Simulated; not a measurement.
# Pr2Co2AlC, PBE: a self-consistent calculation at fixed positions

Program: an electronic-structure code (development build), plane waves with its own PAW datasets. The cell is strained, with displaced atoms. It was generated, and needn't be a real material.

## Input

Lengths are in Å, energies in eV and positions fractional. Keys for the starting density, mixing and convergence are left out.

```yaml
crystal:
  lattice:
    - [-2.081635, 2.963799, 4.307631]
    - [4.069332, -0.032508, -0.02138]
    - [2.03349, 2.911246, -4.293772]
  atoms:
    - { symbol: Pr, position: [0.197304, 0.687757, 0.817668] }
    - { symbol: Pr, position: [0.803373, 0.30273, 0.204103] }
    - { symbol: Co, position: [0.311041, 0.988941, 0.315844] }
    - { symbol: Co, position: [0.712845, 0.001753, 0.716784] }
    - { symbol: Al, position: [0.499978, 0.450089, 0.514242] }
    - { symbol: C, position: [0.007417, 0.998476, 0.011861] }
kpoints:
  mp_grid: { grid: [4, 5, 4], shift: [0.0, 0.0, 0.0] }
magnetization:
  spin_polarized: false
scf:
  occupations: { method: fermi_dirac }
  lower_state_search: "off"
hamiltonian:
  pseudopotentials: { kind: paw }
  xc: pbe
basis:
  ecutwfc: 420
```

## Result

- Free energy: -24910.7297 eV per cell, -4151.7883 eV per atom (its zero depends on the PAW datasets)
- Energy extrapolated to zero smearing: -24910.3083 eV per cell
- Valence electrons: 67
- k-points at the start of the run: 42
- Spin: not polarised

Electrons near each atom are the smooth valence density's integral over a sphere (radii in Å: Pr 1.40, Co 1.39, Al 1.40, C 1.06). The spheres may overlap, only waves up to 11 Å⁻¹ are summed, and the values aren't ionic charges.

| Atom | Electrons |
|---|---|
| Pr 1 | 10.51 |
| Pr 2 | 10.51 |
| Co 3 | 17.40 |
| Co 4 | 17.47 |
| Al 5 | 2.60 |
| C 6 | 4.04 |

Long-wave Fourier components of the smooth valence density, as its integral over the cell times exp(-iG·r), in electrons:

| h k l | d, Å | Re | Im |
|---|---|---|---|
| 1 0 0 | 4.857 | -1.57 | 0.52 |
| 0 0 1 | 4.837 | -1.24 | 0.42 |
| 1 0 -1 | 4.290 | 21.0 | 0.16 |
| 1 -1 -1 | 3.691 | 24.9 | 0.10 |
| 0 1 0 | 3.661 | 24.4 | 0.32 |
| 1 -1 0 | 3.370 | -18.7 | 0.94 |
| 0 1 1 | 3.320 | -16.5 | 1.05 |
| 1 0 1 | 2.937 | -6.36 | 2.52 |
| 2 -1 -1 | 2.665 | 1.65 | 0.71 |
| 0 1 -1 | 2.636 | 1.06 | -0.08 |
| 1 -1 -2 | 2.633 | 2.96 | 0.22 |
| 1 1 0 | 2.618 | 2.95 | 0.50 |
| 2 0 -1 | 2.576 | -12.6 | -0.20 |
| 1 0 -2 | 2.567 | -12.7 | -1.76 |

This state isn't known to be the ground state.
